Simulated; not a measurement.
# Mn2O4, PBE +U: a self-consistent calculation at fixed positions

Program: an electronic-structure code (development build), plane waves with its own PAW datasets. The cell is a known structure type with other elements put in, then strained and with its atoms displaced. It was generated, and needn't be a real material.

## Input

Lengths are in Å, energies in eV and positions fractional. Keys for the starting density, mixing and convergence are left out.

```yaml
crystal:
  lattice:
    - [4.663731, 0.051072, 0.00789]
    - [0.051072, 4.615771, 0.087083]
    - [0.005359, 0.059145, 3.116008]
  atoms:
    - { symbol: Mn, position: [0.996179, 0.988, 0.985791], spin: 4.5 }
    - { symbol: Mn, position: [0.477311, 0.459074, 0.484979], spin: 4.5 }
    - { symbol: O, position: [0.317141, 0.342645, 0.981946] }
    - { symbol: O, position: [0.195822, 0.817812, 0.463583] }
    - { symbol: O, position: [0.712084, 0.681712, 0.956337] }
    - { symbol: O, position: [0.794574, 0.204149, 0.517153] }
kpoints:
  mp_grid: { grid: [4, 4, 6], shift: [0.5, 0.0, 0.0] }
magnetization:
  spin_polarized: true
  magnetic_field: -11.37
scf:
  occupations: { method: fermi_dirac, width: 0.0173 }
hamiltonian:
  pseudopotentials: { kind: paw }
  xc: pbe
  hubbard:
    projectors: all-electron-ortho-atomic
    sites: [{ species: Mn, l: d, u_eff: 2.25 }]
basis:
  ecutwfc: 420
```

## Result

- Free energy: -10062.8868 eV per cell, -1677.1478 eV per atom (its zero depends on the PAW datasets)
- Energy extrapolated to zero smearing: -10062.8846 eV per cell
- Valence electrons: 54
- k-points at the start of the run: 48
- Spin: collinear
- Total spin moment of the cell: about -6.0 μB

Electrons near each atom are the smooth valence density's integral over a sphere (radii in Å: Mn 1.40, O 0.95). The spheres may overlap, only waves up to 11 Å⁻¹ are summed, and the values aren't ionic charges. The spin moments are the program's own, from other spheres that don't overlap.

| Atom | Electrons | Spin moment, μB |
|---|---|---|
| Mn 1 | 14.71 | -3.04 |
| Mn 2 | 15.31 | -2.72 |
| O 3 | 5.71 | 0.09 |
| O 4 | 5.61 | 0.17 |
| O 5 | 5.50 | 0.38 |
| O 6 | 5.62 | 0.18 |

Long-wave Fourier components of the smooth valence density, as its integral over the cell times exp(-iG·r), in electrons:

| h k l | d, Å | Re | Im |
|---|---|---|---|
| 1 0 0 | 4.663 | -0.06 | -1.02 |
| 0 1 0 | 4.612 | -1.06 | -2.04 |
| 1 1 0 | 3.316 | 23.6 | 5.95 |
| 1 -1 0 | 3.244 | 22.9 | -2.64 |
| 0 0 1 | 3.114 | -0.08 | 1.15 |
| 0 1 1 | 2.627 | 12.1 | 4.20 |
| 1 0 1 | 2.593 | 11.4 | 2.50 |
| 1 0 -1 | 2.587 | 15.4 | 0.38 |
| 0 1 -1 | 2.537 | 11.1 | 2.68 |
| 2 0 0 | 2.331 | 5.42 | 3.55 |
| 0 2 0 | 2.306 | 6.82 | 6.84 |
| 1 1 1 | 2.304 | -10.5 | -2.62 |
| 1 -1 -1 | 2.275 | 13.0 | -0.58 |
| 1 1 -1 | 2.238 | -11.0 | 0.11 |

This state isn't known to be the ground state.
